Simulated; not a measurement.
# Bi2YIO4, a composed functional: a self-consistent calculation at fixed positions

Program: an electronic-structure code (development build), plane waves with its own PAW datasets. The cell is strained, with displaced atoms. It was generated, and needn't be a real material.

## Input

Lengths are in Å, energies in eV and positions fractional. Keys for the starting density, mixing and convergence are left out.

```yaml
crystal:
  lattice:
    - [4.096146, 0.022695, -0.022644]
    - [0.022695, 4.012365, 0.075073]
    - [-0.055494, 0.18398, 9.656618]
  atoms:
    - { symbol: Bi, position: [0.559794, 0.473887, 0.711518] }
    - { symbol: Bi, position: [0.534617, 0.515592, 0.249337] }
    - { symbol: "Y", position: [0.034906, 0.039688, 0.98626] }
    - { symbol: I, position: [0.022906, 0.036441, 0.516027] }
    - { symbol: O, position: [0.529538, 0.01875, 0.880664] }
    - { symbol: O, position: [0.983665, 0.450797, 0.857231] }
    - { symbol: O, position: [0.512033, 0.037997, 0.169374] }
    - { symbol: O, position: [0.898984, 0.458339, 0.134434] }
kpoints:
  mp_grid: { grid: [5, 5, 2], shift: [0.5, 0.5, 0.0] }
magnetization:
  spin_polarized: false
scf:
  occupations: { method: cold, width: 0.2942 }
  lower_state_search: "off"
hamiltonian:
  pseudopotentials: { kind: paw }
  xc: { exchange: { b88: 0.8, pbe: 0.2 }, correlation: vwn5 }
basis:
  ecutwfc: 420
```

## Result

- Free energy: -38866.6555 eV per cell, -4858.3319 eV per atom (its zero depends on the PAW datasets)
- Energy extrapolated to zero smearing: -38866.6555 eV per cell
- Valence electrons: 82
- k-points at the start of the run: 26
- Spin: not polarised

Electrons near each atom are the smooth valence density's integral over a sphere (radii in Å: Bi 1.40, Y 1.40, I 1.40, O 0.95). The spheres may overlap, only waves up to 11 Å⁻¹ are summed, and the values aren't ionic charges.

| Atom | Electrons |
|---|---|
| Bi 1 | 12.55 |
| Bi 2 | 13.11 |
| Y 3 | 8.99 |
| I 4 | 15.17 |
| O 5 | 5.64 |
| O 6 | 5.71 |
| O 7 | 5.72 |
| O 8 | 5.80 |

Long-wave Fourier components of the smooth valence density, as the integral over the cell of the density times exp(-iG·r), in electrons:

| h k l | d, Å | Re | Im |
|---|---|---|---|
| 0 0 1 | 9.651 | 5.55 | 1.10 |
| 0 0 2 | 4.825 | -4.43 | -5.85 |
| 1 0 0 | 4.096 | -0.97 | 7.57 |
| 0 1 0 | 4.010 | -0.69 | -9.99 |
| 1 0 -1 | 3.786 | -4.01 | -1.70 |
| 1 0 1 | 3.755 | -3.02 | 7.18 |
| 0 1 1 | 3.754 | -0.73 | -0.32 |
| 0 1 -1 | 3.654 | -5.53 | -2.47 |
| 0 0 3 | 3.217 | -15.2 | 10.2 |
| 0 1 2 | 3.143 | 29.1 | 1.18 |
| 1 0 -2 | 3.141 | 28.0 | -9.98 |
| 1 0 2 | 3.105 | 33.8 | -4.96 |
| 0 1 -2 | 3.028 | 30.2 | -5.64 |
| 1 1 0 | 2.882 | 12.8 | -12.3 |

This state isn't known to be the ground state.
